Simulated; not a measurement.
# Hg2Cr4O8, PBE: a self-consistent calculation at fixed positions

Program: an electronic-structure code (development build), plane waves with its own PAW datasets. The cell is a known structure type with other elements put in, at an estimated volume. It was generated, and needn't be a real material.

## Input

Lengths are in Å, energies in eV and positions fractional. Keys for the starting density, mixing and convergence are left out.

```yaml
crystal:
  lattice:
    - [-3.19580266, 3.19580266, 4.12432233]
    - [3.19580266, -3.19580266, 4.12432233]
    - [3.19580266, 3.19580266, -4.12432233]
  atoms:
    - { symbol: Hg, position: [0.625, 0.375, 0.25] }
    - { symbol: Hg, position: [0.375, 0.625, 0.75] }
    - { symbol: Cr, position: [0.0, 0.0, 0.0], spin: 3.0 }
    - { symbol: Cr, position: [0.0, 0.5, 0.0], spin: -3.0 }
    - { symbol: Cr, position: [0.5, 0.0, 0.5], spin: 3.0 }
    - { symbol: Cr, position: [0.0, 0.0, 0.5], spin: -3.0 }
    - { symbol: O, position: [0.78867, 0.25374, 0.53493] }
    - { symbol: O, position: [0.25374, 0.21881, 0.46507] }
    - { symbol: O, position: [0.21881, 0.25374, 0.96507] }
    - { symbol: O, position: [0.25374, 0.78867, 0.03493] }
    - { symbol: O, position: [0.21133, 0.74626, 0.46507] }
    - { symbol: O, position: [0.74626, 0.21133, 0.96507] }
    - { symbol: O, position: [0.78119, 0.74626, 0.03493] }
    - { symbol: O, position: [0.74626, 0.78119, 0.53493] }
kpoints:
  mp_grid: { grid: [4, 4, 4], shift: [0.0, 0.0, 0.0] }
magnetization:
  spin_polarized: true
scf:
  occupations: { method: fermi_dirac }
hamiltonian:
  pseudopotentials: { kind: paw }
  xc: pbe
basis:
  ecutwfc: 420
```

## Result

- Free energy: -45675.7479 eV per cell, -3262.5534 eV per atom (its zero depends on the PAW datasets)
- Energy extrapolated to zero smearing: -45675.7468 eV per cell
- Valence electrons: 144
- k-points at the start of the run: 36 (the crystal's symmetry wasn't imposed)
- Spin: collinear
- Total spin moment of the cell: about 0.0 μB

Electrons near each atom are the smooth valence density's integral over a sphere (radii in Å: Hg 1.40, Cr 1.40, O 0.95). The spheres may overlap, only waves up to 11 Å⁻¹ are summed, and the values aren't ionic charges. The spin moments are the program's own, from other spheres that don't overlap.

| Atom | Electrons | Spin moment, μB |
|---|---|---|
| Hg 1 | 18.89 | 0.00 |
| Hg 2 | 18.89 | 0.00 |
| Cr 3 | 13.41 | 2.49 |
| Cr 4 | 13.41 | -2.49 |
| Cr 5 | 13.41 | 2.49 |
| Cr 6 | 13.41 | -2.49 |
| O 7 | 5.67 | 0.01 |
| O 8 | 5.67 | -0.01 |
| O 9 | 5.67 | 0.01 |
| O 10 | 5.67 | -0.01 |
| O 11 | 5.67 | 0.01 |
| O 12 | 5.67 | -0.01 |
| O 13 | 5.67 | 0.01 |
| O 14 | 5.67 | -0.01 |

Long-wave Fourier components of the smooth valence density, as its integral over the cell times exp(-iG·r), in electrons:

| h k l | d, Å | Re | Im |
|---|---|---|---|
| 0 1 -1 | 5.052 | -4.28 | 0.00 |
| 1 0 0 | 5.052 | 4.28 | 0.00 |
| 0 1 0 | 5.052 | 4.28 | 0.00 |
| 1 0 -1 | 5.052 | 4.28 | 0.00 |
| 1 -1 1 | 3.196 | -28.0 | 0.00 |
| 1 -1 -1 | 3.196 | 28.0 | 0.00 |
| 0 2 -1 | 3.046 | -24.9 | 0.00 |
| 1 1 0 | 3.046 | 24.9 | 0.00 |
| 1 1 -2 | 3.046 | -24.9 | 0.00 |
| 2 0 -1 | 3.046 | 24.9 | 0.00 |
| 1 -2 1 | 2.701 | 29.4 | 0.00 |
| 0 1 1 | 2.701 | -29.4 | 0.00 |
| 0 1 -2 | 2.701 | 29.4 | 0.00 |
| 1 0 1 | 2.701 | 29.4 | 0.00 |

This state isn't known to be the ground state.
